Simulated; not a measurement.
# Pt3V, ωPBEh: a self-consistent calculation at fixed positions

Program: an electronic-structure code (development build), plane waves with its own PAW datasets. The cell matches entry 1523068 of the Crystallography Open Database, at 1.032 times its volume per atom.

## Input

Lengths are in Å, energies in eV and positions fractional. Keys for the starting density, mixing and convergence are left out.

```yaml
crystal:
  lattice:
    - [-1.93983579, 1.93983579, 3.93929665]
    - [1.93983579, -1.93983579, 3.93929665]
    - [1.93983579, 1.93983579, -3.93929665]
  atoms:
    - { symbol: Pt, position: [0.75, 0.25, 0.5] }
    - { symbol: Pt, position: [0.25, 0.75, 0.5] }
    - { symbol: Pt, position: [0.5, 0.5, 0.0] }
    - { symbol: V, position: [0.0, 0.0, 0.0], spin: 2.0 }
kpoints:
  mp_grid: { grid: [5, 5, 7], shift: [0, 0, 0] }
magnetization:
  spin_polarized: true
scf:
  occupations: { method: fermi_dirac }
hamiltonian:
  pseudopotentials: { kind: paw }
  xc: wpbeh
basis:
  ecutwfc: 420
```

## Result

- Free energy: -40455.7555 eV per cell, -10113.9389 eV per atom (its zero depends on the PAW datasets)
- Energy extrapolated to zero smearing: -40455.7184 eV per cell
- Valence electrons: 67
- k-points at the start of the run: 54
- Spin: collinear
- Total spin moment of the cell: about 1.2 μB

Electrons near each atom are the smooth valence density's integral over a sphere (radii in Å: Pt 1.40, V 1.40). The spheres may overlap, only waves up to 11 Å⁻¹ are summed, and the values aren't ionic charges. The spin moments are the program's own, from other spheres that don't overlap.

| Atom | Electrons | Spin moment, μB |
|---|---|---|
| Pt 1 | 17.17 | -0.27 |
| Pt 2 | 17.17 | -0.27 |
| Pt 3 | 17.19 | -0.27 |
| V 4 | 12.16 | 1.79 |

Long-wave Fourier components of the smooth valence density, as its integral over the cell times exp(-iG·r), in electrons:

| h k l | d, Å | Re | Im |
|---|---|---|---|
| 1 1 -1 | 3.939 | -3.52 | 0.00 |
| 0 1 0 | 3.481 | -3.13 | 0.00 |
| 0 1 -1 | 3.481 | -3.13 | 0.00 |
| 1 0 0 | 3.481 | -3.13 | 0.00 |
| 1 0 -1 | 3.481 | -3.13 | 0.00 |
| 1 -1 0 | 2.743 | -2.16 | 0.00 |
| 0 0 1 | 2.743 | -2.16 | 0.00 |
| 0 2 -1 | 2.251 | 29.5 | 0.00 |
| 1 1 0 | 2.251 | 29.5 | 0.00 |
| 2 0 -1 | 2.251 | 29.5 | 0.00 |
| 1 1 -2 | 2.251 | 29.5 | 0.00 |
| 1 2 -1 | 2.175 | -1.16 | 0.00 |
| 1 2 -2 | 2.175 | -1.16 | 0.00 |
| 2 1 -1 | 2.175 | -1.16 | 0.00 |

This state isn't known to be the ground state.
